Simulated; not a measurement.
# Se2Rh2, r2SCAN with spin-orbit coupling: a self-consistent calculation at fixed positions

Program: an electronic-structure code (development build), plane waves with its own PAW datasets. The cell is strained, with displaced atoms. It was generated, and needn't be a real material.

## Input

Lengths are in Å, energies in eV and positions fractional. Keys for the starting density, mixing and convergence are left out.

```yaml
crystal:
  lattice:
    - [1.871553, 3.165404, -0.004888]
    - [-1.851315, 3.15372, -0.008378]
    - [0.005288, -0.011604, 5.631212]
  atoms:
    - { symbol: Se, position: [0.367518, 0.309844, 0.238942] }
    - { symbol: Se, position: [0.678867, 0.653696, 0.756581] }
    - { symbol: Rh, position: [0.991152, 0.99741, 0.997536], spin: 1, spin_axis: [0.00094, -0.00206, 1.0] }
    - { symbol: Rh, position: [0.978711, 0.982393, 0.506449], spin: 1, spin_axis: [0.00094, -0.00206, 1.0] }
kpoints:
  mp_grid: { grid: [6, 6, 3], shift: [0.5, 0.5, 0.5] }
magnetization:
  noncollinear: true
  spin_orbit: true
scf:
  occupations: { method: fermi_dirac }
hamiltonian:
  pseudopotentials: { kind: paw_fr }
  xc: r2scan
basis:
  ecutwfc: 500
```

## Result

- Free energy: -23767.5528 eV per cell, -5941.8882 eV per atom (its zero depends on the PAW datasets)
- Energy extrapolated to zero smearing: -23767.5046 eV per cell
- Valence electrons: 66
- k-points at the start of the run: 108
- Spin: spinor wavefunctions, with every site's spin moment under 0.01 μB

Electrons near each atom are the smooth valence density's integral over a sphere (radii in Å: Se 1.40, Rh 1.40). The spheres may overlap, only waves up to 11 Å⁻¹ are summed, and the values aren't ionic charges.

| Atom | Electrons |
|---|---|
| Se 1 | 15.28 |
| Se 2 | 15.32 |
| Rh 3 | 16.51 |
| Rh 4 | 16.38 |

Long-wave Fourier components of the smooth valence density, as its integral over the cell times exp(-iG·r), in electrons:

| h k l | d, Å | Re | Im |
|---|---|---|---|
| 0 0 1 | 5.631 | 1.56 | 0.84 |
| 1 0 0 | 3.216 | 10.0 | 4.00 |
| 0 1 0 | 3.199 | 11.9 | 0.20 |
| 1 1 0 | 3.159 | 11.5 | 3.87 |
| 0 0 2 | 2.816 | -0.29 | -1.10 |
| 1 0 -1 | 2.794 | 16.4 | -3.99 |
| 1 0 1 | 2.792 | -17.6 | 2.12 |
| 0 1 -1 | 2.786 | 17.7 | 0.24 |
| 0 1 1 | 2.777 | -18.5 | -2.78 |
| 1 1 -1 | 2.760 | -18.2 | -1.42 |
| 1 1 1 | 2.751 | 17.7 | -1.45 |
| 1 0 -2 | 2.119 | 24.9 | -0.05 |
| 1 0 2 | 2.118 | 22.1 | 0.16 |
| 0 1 -2 | 2.117 | 23.7 | 2.08 |

This state isn't known to be the ground state.
